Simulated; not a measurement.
# Pt2Sb2O7, a composed functional: a self-consistent calculation at fixed positions

Program: an electronic-structure code (development build), plane waves with its own PAW datasets. The cell is a known structure type with other elements put in, then strained and with its atoms displaced. It was generated, and needn't be a real material.

## Input

Lengths are in Å, energies in eV and positions fractional. Keys for the starting density, mixing and convergence are left out.

```yaml
crystal:
  lattice:
    - [3.451718, 4.393861, 0.016668]
    - [3.319046, -4.292425, 0.006584]
    - [1.094973, 0.011224, -4.746936]
  atoms:
    - { symbol: Pt, position: [0.303768, 0.713729, 0.497051] }
    - { symbol: Pt, position: [0.697559, 0.301721, 0.501939] }
    - { symbol: Sb, position: [0.224171, 0.209907, 0.077594] }
    - { symbol: Sb, position: [0.784604, 0.775194, 0.934985] }
    - { symbol: O, position: [0.987628, 0.021513, 0.98157] }
    - { symbol: O, position: [0.414893, 0.393931, 0.76259] }
    - { symbol: O, position: [0.612305, 0.584104, 0.23805] }
    - { symbol: O, position: [0.400033, 0.091452, 0.285182] }
    - { symbol: O, position: [0.897035, 0.597279, 0.735775] }
    - { symbol: O, position: [0.607492, 0.908927, 0.733223] }
    - { symbol: O, position: [0.089318, 0.392802, 0.271501] }
kpoints:
  mp_grid: { grid: [4, 4, 4], shift: [0.0, 0.5, 0.0] }
magnetization:
  spin_polarized: false
scf:
  occupations: { method: methfessel_paxton, width: 0.0243 }
  lower_state_search: "off"
hamiltonian:
  pseudopotentials: { kind: paw }
  xc: { exchange: { rpw86: 0.29, pbe: 0.71 }, correlation: pbe }
basis:
  ecutwfc: 420
```

## Result

- Free energy: -42048.8219 eV per cell, -3822.6202 eV per atom (its zero depends on the PAW datasets)
- Energy extrapolated to zero smearing: -42048.8218 eV per cell
- Valence electrons: 108
- k-points at the start of the run: 32
- Spin: not polarised

Electrons near each atom are the smooth valence density's integral over a sphere (radii in Å: Pt 1.40, Sb 1.40, O 0.95). The spheres may overlap, only waves up to 11 Å⁻¹ are summed, and the values aren't ionic charges.

| Atom | Electrons |
|---|---|
| Pt 1 | 16.78 |
| Pt 2 | 16.91 |
| Sb 3 | 16.24 |
| Sb 4 | 16.78 |
| O 5 | 6.40 |
| O 6 | 5.85 |
| O 7 | 5.92 |
| O 8 | 5.94 |
| O 9 | 5.97 |
| O 10 | 5.88 |
| O 11 | 5.87 |

Long-wave Fourier components of the smooth valence density, as its integral over the cell times exp(-iG·r), in electrons:

| h k l | d, Å | Re | Im |
|---|---|---|---|
| 1 0 0 | 5.332 | -8.46 | 1.68 |
| 0 1 0 | 5.180 | -6.54 | -0.95 |
| 0 0 1 | 4.751 | -4.95 | -0.11 |
| 1 -1 0 | 4.342 | 7.75 | -3.04 |
| 1 0 1 | 3.909 | 1.56 | 1.25 |
| 0 1 1 | 3.853 | 0.54 | 0.16 |
| 1 1 0 | 3.300 | -4.91 | -2.39 |
| 1 0 -1 | 3.270 | 29.0 | 0.96 |
| 0 1 -1 | 3.231 | 26.0 | -0.47 |
| 1 -1 -1 | 3.208 | 41.4 | 0.52 |
| 1 -1 1 | 3.201 | 41.1 | 1.01 |
| 1 1 1 | 3.045 | -41.7 | 1.78 |
| 2 -1 0 | 2.680 | 15.8 | 3.39 |
| 2 0 0 | 2.666 | -18.2 | 1.32 |

This state isn't known to be the ground state.
